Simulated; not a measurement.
# TmO6SbBa2, a composed functional: a self-consistent calculation at fixed positions

Program: an electronic-structure code (development build), plane waves with its own PAW datasets. The cell is a known structure type with other elements put in, then strained and with its atoms displaced. It was generated, and needn't be a real material.

## Input

Lengths are in Å, energies in eV and positions fractional. Keys for the starting density, mixing and convergence are left out.

```yaml
crystal:
  lattice:
    - [-0.006876, 4.272572, 4.366803]
    - [4.224912, 0.112109, 4.247818]
    - [4.347498, 4.276173, -0.010476]
  atoms:
    - { symbol: Tm, position: [0.520122, 0.545499, 0.478195] }
    - { symbol: O, position: [0.812021, 0.262597, 0.202132] }
    - { symbol: O, position: [0.234521, 0.737506, 0.275328] }
    - { symbol: O, position: [0.248249, 0.744854, 0.748541] }
    - { symbol: O, position: [0.74151, 0.221546, 0.806882] }
    - { symbol: O, position: [0.194959, 0.246489, 0.784718] }
    - { symbol: O, position: [0.745924, 0.767653, 0.265564] }
    - { symbol: Sb, position: [0.005648, 0.956787, 0.021122] }
    - { symbol: Ba, position: [0.216166, 0.240938, 0.305567] }
    - { symbol: Ba, position: [0.734445, 0.773208, 0.74703] }
kpoints:
  mp_grid: { grid: [4, 4, 4], shift: [0.0, 0.5, 0.5] }
magnetization:
  spin_polarized: false
scf:
  occupations: { method: fermi_dirac }
  lower_state_search: standard
hamiltonian:
  pseudopotentials: { kind: paw }
  xc: { exchange: r2scan, correlation: pbesol }
basis:
  ecutwfc: 500
```

## Result

- Free energy: -34820.8642 eV per cell, -3482.0864 eV per atom (its zero depends on the PAW datasets)
- Energy extrapolated to zero smearing: -34820.7097 eV per cell
- Valence electrons: 94
- k-points at the start of the run: 32
- Spin: not polarised

Electrons near each atom are the smooth valence density's integral over a sphere (radii in Å: Tm 1.40, O 0.95, Sb 1.40, Ba 1.40). The spheres may overlap, only waves up to 11 Å⁻¹ are summed, and the values aren't ionic charges.

| Atom | Electrons |
|---|---|
| Tm 1 | 21.33 |
| O 2 | 5.67 |
| O 3 | 5.75 |
| O 4 | 5.76 |
| O 5 | 5.71 |
| O 6 | 5.65 |
| O 7 | 5.87 |
| Sb 8 | 13.53 |
| Ba 9 | 7.35 |
| Ba 10 | 7.33 |

Long-wave Fourier components of the smooth valence density, as the integral over the cell of the density times exp(-iG·r), in electrons:

| h k l | d, Å | Re | Im |
|---|---|---|---|
| 0 0 1 | 4.985 | -6.57 | -3.85 |
| 1 0 0 | 4.978 | -2.63 | 2.05 |
| 1 1 1 | 4.971 | -5.31 | 6.30 |
| 0 1 0 | 4.798 | -5.41 | 8.22 |
| 1 1 0 | 4.310 | 26.9 | -7.63 |
| 0 1 1 | 4.287 | 28.7 | -3.88 |
| 1 0 1 | 4.216 | 28.9 | 0.38 |
| 1 0 -1 | 3.087 | 22.7 | 1.83 |
| 2 1 1 | 3.054 | 21.0 | -8.76 |
| 1 1 2 | 3.049 | 22.3 | -3.60 |
| 1 2 1 | 2.994 | 19.3 | -3.88 |
| 0 1 -1 | 2.975 | 20.0 | -8.32 |
| 1 -1 0 | 2.965 | 21.0 | 5.22 |
| 2 1 0 | 2.627 | -5.50 | 6.21 |

This state isn't known to be the ground state. Spin polarisation was switched off, and a magnetic state may lie much lower.
